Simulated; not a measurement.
# KHoS2, a composed functional: a self-consistent calculation at fixed positions

Program: an electronic-structure code (development build), plane waves with its own PAW datasets. The cell matches entry 2020013 of the Crystallography Open Database, at 0.977 times its volume per atom.

## Input

Lengths are in Å, energies in eV and positions fractional. Keys for the starting density, mixing and convergence are left out.

```yaml
crystal:
  lattice:
    - [1.98904061, 1.14837357, 7.23498268]
    - [-1.98904061, 1.14837357, 7.23498268]
    - [0.0, -2.29674714, 7.23498268]
  atoms:
    - { symbol: K, position: [0.0, 0.0, 0.0] }
    - { symbol: Ho, position: [0.5, 0.5, 0.5] }
    - { symbol: S, position: [0.2343, 0.2343, 0.2343] }
    - { symbol: S, position: [0.7657, 0.7657, 0.7657] }
kpoints:
  mp_grid: { grid: [5, 5, 5], shift: [0.0, 0.0, 0.0] }
magnetization:
  spin_polarized: false
scf:
  occupations: { method: fermi_dirac }
  lower_state_search: standard
hamiltonian:
  pseudopotentials: { kind: paw }
  xc: { exchange: r2scan, correlation: pbesol }
basis:
  ecutwfc: 500
```

## Result

- Free energy: -14710.6960 eV per cell, -3677.6740 eV per atom (its zero depends on the PAW datasets)
- Energy extrapolated to zero smearing: -14710.5234 eV per cell
- Valence electrons: 42
- k-points at the start of the run: 63 (the crystal's symmetry wasn't imposed)
- Spin: not polarised

Electrons near each atom are the smooth valence density's integral over a sphere (radii in Å: K 1.40, Ho 1.40, S 1.32). The spheres may overlap, only waves up to 11 Å⁻¹ are summed, and the values aren't ionic charges.

| Atom | Electrons |
|---|---|
| K 1 | 7.87 |
| Ho 2 | 18.82 |
| S 3 | 5.45 |
| S 4 | 5.45 |

Long-wave Fourier components of the smooth valence density, as its integral over the cell times exp(-iG·r), in electrons:

| h k l | d, Å | Re | Im |
|---|---|---|---|
| 1 1 1 | 7.235 | -14.2 | 0.00 |
| 2 2 2 | 3.618 | 15.0 | 0.00 |
| 0 0 1 | 3.402 | -8.26 | 0.00 |
| 0 1 0 | 3.402 | -8.26 | 0.00 |
| 1 0 0 | 3.402 | -8.25 | 0.00 |
| 1 1 0 | 3.284 | 13.6 | 0.00 |
| 0 1 1 | 3.284 | 13.6 | 0.00 |
| 1 0 1 | 3.284 | 13.6 | 0.00 |
| 1 1 2 | 2.908 | 22.9 | 0.00 |
| 1 2 1 | 2.908 | 22.9 | 0.00 |
| 2 1 1 | 2.908 | 22.9 | 0.00 |
| 2 2 1 | 2.699 | -5.84 | 0.00 |
| 1 2 2 | 2.699 | -5.85 | 0.00 |
| 2 1 2 | 2.699 | -5.84 | 0.00 |

This state isn't known to be the ground state.
